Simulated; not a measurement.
# LaSe, r2SCAN: a self-consistent calculation at fixed positions

Program: an electronic-structure code (development build), plane waves with its own PAW datasets. The cell is a crystal's, with a point defect. It was generated, and needn't be a real material.

## Input

Lengths are in Å, energies in eV and positions fractional. Keys for the starting density, mixing and convergence are left out.

```yaml
crystal:
  lattice:
    - [-0.117159, 3.021975, 3.058787]
    - [3.067646, -0.004306, 2.945934]
    - [3.05208, 2.893556, 0.01126]
  atoms:
    - { symbol: La, position: [0.983029, 0.034327, 0.999509] }
    - { symbol: Se, position: [0.507414, 0.517928, 0.449734] }
kpoints:
  mp_grid: { grid: [5, 5, 5], shift: [0.5, 0.5, 0.5] }
magnetization:
  spin_polarized: false
scf:
  occupations: { method: fermi_dirac }
  lower_state_search: "off"
hamiltonian:
  pseudopotentials: { kind: paw }
  xc: r2scan
basis:
  ecutwfc: 500
```

## Result

- Free energy: -11747.1515 eV per cell, -5873.5757 eV per atom (its zero depends on the PAW datasets)
- Energy extrapolated to zero smearing: -11747.1337 eV per cell
- Valence electrons: 27
- k-points at the start of the run: 63
- Spin: not polarised

Electrons near each atom are the smooth valence density's integral over a sphere (radii in Å: La 1.40, Se 1.40). The spheres may overlap, only waves up to 11 Å⁻¹ are summed, and the values aren't ionic charges.

| Atom | Electrons |
|---|---|
| La 1 | 8.24 |
| Se 2 | 15.26 |

Long-wave Fourier components of the smooth valence density, as the integral over the cell of the density times exp(-iG·r), in electrons:

| h k l | d, Å | Re | Im |
|---|---|---|---|
| 1 0 0 | 3.628 | -6.97 | 1.14 |
| 0 1 0 | 3.451 | -7.01 | 0.28 |
| 1 1 1 | 3.450 | -6.84 | -2.39 |
| 0 0 1 | 3.426 | -6.38 | -3.68 |
| 0 1 1 | 3.115 | 15.2 | 1.36 |
| 1 1 0 | 2.994 | 14.7 | -2.16 |
| 1 0 1 | 2.956 | 14.3 | 3.30 |
| 1 0 -1 | 2.194 | 9.88 | -2.82 |
| 1 -1 0 | 2.191 | 10.3 | 1.17 |
| 2 1 1 | 2.147 | 10.1 | 0.91 |
| 1 2 1 | 2.125 | 9.90 | -0.19 |
| 1 1 2 | 2.100 | 8.93 | 3.55 |
| 0 1 -1 | 2.062 | 8.81 | -3.67 |
| 1 -1 -1 | 1.910 | -6.00 | 2.18 |

This state isn't known to be the ground state.
